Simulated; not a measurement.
# O8Mo2Y4, a composed functional: a self-consistent calculation at fixed positions

Program: an electronic-structure code (development build), plane waves with its own PAW datasets. The cell is a known structure type with other elements put in, then strained and with its atoms displaced. It was generated, and needn't be a real material.

## Input

Lengths are in Å, energies in eV and positions fractional. Keys for the starting density, mixing and convergence are left out.

```yaml
crystal:
  lattice:
    - [-0.070378, 4.776513, 4.750259]
    - [4.797778, -0.144671, 4.824552]
    - [4.856961, 4.909988, -0.203854]
  atoms:
    - { symbol: O, position: [0.245005, 0.272329, 0.260063] }
    - { symbol: O, position: [0.290315, 0.736927, 0.743037] }
    - { symbol: O, position: [0.258583, 0.266784, 0.709242] }
    - { symbol: O, position: [0.739188, 0.28824, 0.732361] }
    - { symbol: O, position: [0.705359, 0.261121, 0.26681] }
    - { symbol: O, position: [0.731204, 0.742034, 0.738713] }
    - { symbol: O, position: [0.269397, 0.708536, 0.262549] }
    - { symbol: O, position: [0.739055, 0.740425, 0.280739] }
    - { symbol: Mo, position: [0.37174, 0.377752, 0.376707] }
    - { symbol: Mo, position: [0.625499, 0.618537, 0.63202] }
    - { symbol: "Y", position: [0.991476, 0.005529, 0.001794] }
    - { symbol: "Y", position: [0.5053, 0.003548, 0.000256] }
    - { symbol: "Y", position: [0.000225, 0.989711, 0.508736] }
    - { symbol: "Y", position: [9.5e-05, 0.504036, 0.995543] }
kpoints:
  mp_grid: { grid: [3, 3, 3], shift: [0.5, 0.0, 0.0] }
magnetization:
  spin_polarized: false
scf:
  occupations: { method: fermi_dirac }
  lower_state_search: "off"
hamiltonian:
  pseudopotentials: { kind: paw }
  xc: { exchange: r2scan, correlation: pbe }
basis:
  ecutwfc: 500
```

## Result

- Free energy: -29929.9362 eV per cell, -2137.8526 eV per atom (its zero depends on the PAW datasets)
- Energy extrapolated to zero smearing: -29929.7205 eV per cell
- Valence electrons: 120
- k-points at the start of the run: 14
- Spin: not polarised

Electrons near each atom are the smooth valence density's integral over a sphere (radii in Å: O 0.95, Mo 1.40, Y 1.40). The spheres may overlap, only waves up to 11 Å⁻¹ are summed, and the values aren't ionic charges.

| Atom | Electrons |
|---|---|
| O 1 | 5.72 |
| O 2 | 5.74 |
| O 3 | 5.70 |
| O 4 | 5.74 |
| O 5 | 5.74 |
| O 6 | 5.77 |
| O 7 | 5.72 |
| O 8 | 5.66 |
| Mo 9 | 13.41 |
| Mo 10 | 13.41 |
| Y 11 | 8.81 |
| Y 12 | 8.79 |
| Y 13 | 8.76 |
| Y 14 | 8.77 |

Long-wave Fourier components of the smooth valence density, as its integral over the cell times exp(-iG·r), in electrons:

| h k l | d, Å | Re | Im |
|---|---|---|---|
| 0 0 1 | 5.796 | -3.89 | 0.94 |
| 0 1 0 | 5.703 | -5.15 | 0.15 |
| 1 0 0 | 5.591 | -4.08 | 0.54 |
| 1 1 1 | 5.484 | 4.28 | 0.47 |
| 1 0 1 | 4.910 | -0.58 | 0.77 |
| 1 1 0 | 4.882 | 0.22 | 1.17 |
| 0 1 1 | 4.861 | 0.42 | 0.47 |
| 0 1 -1 | 3.564 | 19.1 | 0.44 |
| 1 0 -1 | 3.492 | 18.7 | 0.79 |
| 1 -1 0 | 3.460 | 18.7 | 1.79 |
| 1 1 2 | 3.449 | -18.4 | 1.52 |
| 1 2 1 | 3.400 | -18.3 | -0.27 |
| 2 1 1 | 3.368 | -18.4 | 0.84 |
| 1 1 -1 | 3.013 | -23.4 | -0.64 |

This state isn't known to be the ground state.
